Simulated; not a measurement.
# HoF2, PBE: a self-consistent calculation at fixed positions

Program: an electronic-structure code (development build), plane waves with its own PAW datasets. The cell is a known structure type with other elements put in, then strained and with its atoms displaced. It was generated, and needn't be a real material.

## Input

Lengths are in Å, energies in eV and positions fractional. Keys for the starting density, mixing and convergence are left out.

```yaml
crystal:
  lattice:
    - [0.014116, 2.96068, 2.864581]
    - [2.883411, -0.024576, 2.903273]
    - [2.924617, 3.040579, -0.065782]
  atoms:
    - { symbol: Ho, position: [0.963934, 0.011792, 0.99121] }
    - { symbol: F, position: [0.147617, 0.277603, 0.261567] }
    - { symbol: F, position: [0.786182, 0.720685, 0.728293] }
kpoints:
  mp_grid: { grid: [5, 5, 5], shift: [0.5, 0.5, 0.5] }
magnetization:
  spin_polarized: false
scf:
  occupations: { method: fermi_dirac }
  lower_state_search: "off"
hamiltonian:
  pseudopotentials: { kind: paw }
  xc: pbe
basis:
  ecutwfc: 420
```

## Result

- Free energy: -12939.0045 eV per cell, -4313.0015 eV per atom (its zero depends on the PAW datasets)
- Energy extrapolated to zero smearing: -12938.6449 eV per cell
- Valence electrons: 35
- k-points at the start of the run: 63
- Spin: not polarised

Electrons near each atom are the smooth valence density's integral over a sphere (radii in Å: Ho 1.40, F 0.96). The spheres may overlap, only waves up to 11 Å⁻¹ are summed, and the values aren't ionic charges.

| Atom | Electrons |
|---|---|
| Ho 1 | 18.89 |
| F 2 | 6.70 |
| F 3 | 6.70 |

Long-wave Fourier components of the smooth valence density, as its integral over the cell times exp(-iG·r), in electrons:

| h k l | d, Å | Re | Im |
|---|---|---|---|
| 0 0 1 | 3.467 | 13.7 | 0.79 |
| 0 1 0 | 3.403 | 12.7 | -1.10 |
| 1 1 1 | 3.366 | 12.7 | 2.60 |
| 1 0 0 | 3.346 | 19.1 | 4.32 |
| 1 0 1 | 3.011 | 3.01 | 1.33 |
| 1 1 0 | 2.915 | 3.01 | -0.19 |
| 0 1 1 | 2.897 | 2.99 | -0.64 |
| 0 1 -1 | 2.132 | 18.7 | -1.55 |
| 1 1 2 | 2.107 | 17.9 | 4.95 |
| 1 -1 0 | 2.068 | 16.1 | 4.31 |
| 1 0 -1 | 2.064 | 16.8 | 2.94 |
| 2 1 1 | 2.059 | 15.1 | 7.17 |
| 1 2 1 | 2.046 | 17.6 | 3.34 |
| 1 0 2 | 1.833 | 6.49 | 2.38 |

This state isn't known to be the ground state.
